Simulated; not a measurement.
# In2Co6, LDA: a self-consistent calculation at fixed positions

Program: an electronic-structure code (development build), plane waves with its own PAW datasets. The cell is a known structure type with other elements put in, at an estimated volume. It was generated, and needn't be a real material.

## Input

Lengths are in Å, energies in eV and positions fractional. Keys for the starting density, mixing and convergence are left out.

```yaml
crystal:
  lattice:
    - [5.197004, 0.0, 0.0]
    - [0.0, 5.197004, 0.0]
    - [0.0, 0.0, 5.197004]
  atoms:
    - { symbol: In, position: [0.0, 0.0, 0.0] }
    - { symbol: In, position: [0.5, 0.5, 0.5] }
    - { symbol: Co, position: [0.25, 0.0, 0.5] }
    - { symbol: Co, position: [0.5, 0.75, 0.0] }
    - { symbol: Co, position: [0.75, 0.0, 0.5] }
    - { symbol: Co, position: [0.5, 0.25, 0.0] }
    - { symbol: Co, position: [0.0, 0.5, 0.75] }
    - { symbol: Co, position: [0.0, 0.5, 0.25] }
kpoints:
  mp_grid: { grid: [4, 4, 4], shift: [0.0, 0.0, 0.0] }
magnetization:
  spin_polarized: false
scf:
  occupations: { method: fermi_dirac }
  lower_state_search: "off"
hamiltonian:
  pseudopotentials: { kind: paw }
  xc: lda
basis:
  ecutwfc: 420
```

## Result

- Free energy: -41281.7340 eV per cell, -5160.2168 eV per atom (its zero depends on the PAW datasets)
- Energy extrapolated to zero smearing: -41281.2145 eV per cell
- Valence electrons: 128
- k-points at the start of the run: 10
- Spin: not polarised

Electrons near each atom are the smooth valence density's integral over a sphere (radii in Å: In 1.40, Co 1.39). The spheres may overlap, only waves up to 11 Å⁻¹ are summed, and the values aren't ionic charges.

| Atom | Electrons |
|---|---|
| In 1 | 11.38 |
| In 2 | 11.38 |
| Co 3 | 16.23 |
| Co 4 | 16.23 |
| Co 5 | 16.23 |
| Co 6 | 16.23 |
| Co 7 | 16.23 |
| Co 8 | 16.23 |

Long-wave Fourier components of the smooth valence density, as its integral over the cell times exp(-iG·r), in electrons:

| h k l | d, Å | Re | Im |
|---|---|---|---|
| 0 1 1 | 3.675 | -9.89 | 0.00 |
| 0 1 -1 | 3.675 | -9.89 | 0.00 |
| 1 0 1 | 3.675 | -9.89 | 0.00 |
| 1 0 -1 | 3.675 | -9.89 | 0.00 |
| 1 1 0 | 3.675 | -9.89 | 0.00 |
| 1 -1 0 | 3.675 | -9.89 | 0.00 |
| 0 0 2 | 2.599 | 36.3 | 0.00 |
| 0 2 0 | 2.599 | 36.3 | 0.00 |
| 2 0 0 | 2.599 | 36.3 | 0.00 |
| 0 1 2 | 2.324 | 42.9 | 0.00 |
| 0 1 -2 | 2.324 | 42.9 | 0.00 |
| 0 2 1 | 2.324 | -42.9 | 0.00 |
| 0 2 -1 | 2.324 | -42.9 | 0.00 |
| 1 0 2 | 2.324 | -42.9 | 0.00 |

This state isn't known to be the ground state.
